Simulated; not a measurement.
# Cr4O6, r2SCAN: a self-consistent calculation at fixed positions

Program: an electronic-structure code (development build), plane waves with its own PAW datasets. The cell is strained, with displaced atoms. It was generated, and needn't be a real material.

## Input

Lengths are in Å, energies in eV and positions fractional. Keys for the starting density, mixing and convergence are left out.

```yaml
crystal:
  lattice:
    - [5.54018055, -0.00655347, 0.04818733]
    - [3.17234466, 4.53172286, 0.0164122]
    - [3.21251329, 1.63899383, 4.28088206]
  atoms:
    - { symbol: Cr, position: [0.09787441, 0.09881701, 0.11260102], spin: 3.0 }
    - { symbol: Cr, position: [0.40644726, 0.39272283, 0.40317762], spin: 3.0 }
    - { symbol: Cr, position: [0.90289462, 0.90457742, 0.88638171], spin: 3.0 }
    - { symbol: Cr, position: [0.60067774, 0.60126064, 0.5942281], spin: 3.0 }
    - { symbol: O, position: [0.70319343, 0.80776279, 0.24380088], spin: 0.0 }
    - { symbol: O, position: [0.24748099, 0.70396348, 0.80344874], spin: 0.0 }
    - { symbol: O, position: [0.80371328, 0.24184445, 0.69356374], spin: 0.0 }
    - { symbol: O, position: [0.28700458, 0.20244733, 0.75431035], spin: 0.0 }
    - { symbol: O, position: [0.74410214, 0.30276654, 0.19296553], spin: 0.0 }
    - { symbol: O, position: [0.21277301, 0.75337354, 0.28976443], spin: 0.0 }
kpoints:
  mp_grid: { grid: [4, 4, 4], shift: [0.0, 0.0, 0.5] }
magnetization:
  spin_polarized: true
scf:
  occupations: { method: cold, width: 0.0606 }
hamiltonian:
  pseudopotentials: { kind: paw }
  xc: r2scan
basis:
  ecutwfc: 500
```

## Result

- Free energy: -16926.2719 eV per cell, -1692.6272 eV per atom (its zero depends on the PAW datasets)
- Energy extrapolated to zero smearing: -16926.2718 eV per cell
- Valence electrons: 92
- k-points at the start of the run: 32
- Spin: collinear
- Total spin moment of the cell: about 0.3 μB

Electrons near each atom are the smooth valence density's integral over a sphere (radii in Å: Cr 1.40, O 0.95). The spheres may overlap, only waves up to 11 Å⁻¹ are summed, and the values aren't ionic charges. The spin moments are the program's own, from other spheres that don't overlap.

| Atom | Electrons | Spin moment, μB |
|---|---|---|
| Cr 1 | 17.82 | 1.09 |
| Cr 2 | 17.84 | -1.02 |
| Cr 3 | 18.11 | -0.93 |
| Cr 4 | 17.47 | 1.14 |
| O 5 | 6.26 | 0.00 |
| O 6 | 6.37 | 0.00 |
| O 7 | 6.37 | 0.00 |
| O 8 | 6.29 | 0.00 |
| O 9 | 6.41 | 0.00 |
| O 10 | 6.34 | 0.00 |

Long-wave Fourier components of the smooth valence density, as its integral over the cell times exp(-iG·r), in electrons:

| h k l | d, Å | Re | Im |
|---|---|---|---|
| 1 1 1 | 4.703 | -1.18 | 0.09 |
| 0 0 1 | 4.257 | -0.70 | -0.22 |
| 0 1 0 | 4.235 | 1.15 | -0.55 |
| 1 0 0 | 4.209 | 0.07 | 0.10 |
| 1 0 1 | 3.789 | 21.8 | 0.60 |
| 0 1 1 | 3.747 | 20.9 | 0.62 |
| 1 1 0 | 3.733 | 22.9 | -0.42 |
| 1 1 2 | 2.784 | -36.7 | -0.77 |
| 2 1 1 | 2.751 | -36.4 | 0.79 |
| 1 2 1 | 2.749 | -36.4 | 0.47 |
| 0 1 -1 | 2.576 | 24.9 | 0.31 |
| 1 -1 0 | 2.559 | 25.2 | 0.01 |
| 1 0 -1 | 2.551 | 24.8 | -1.61 |
| 2 1 2 | 2.398 | 1.58 | 0.08 |

This state isn't known to be the ground state.
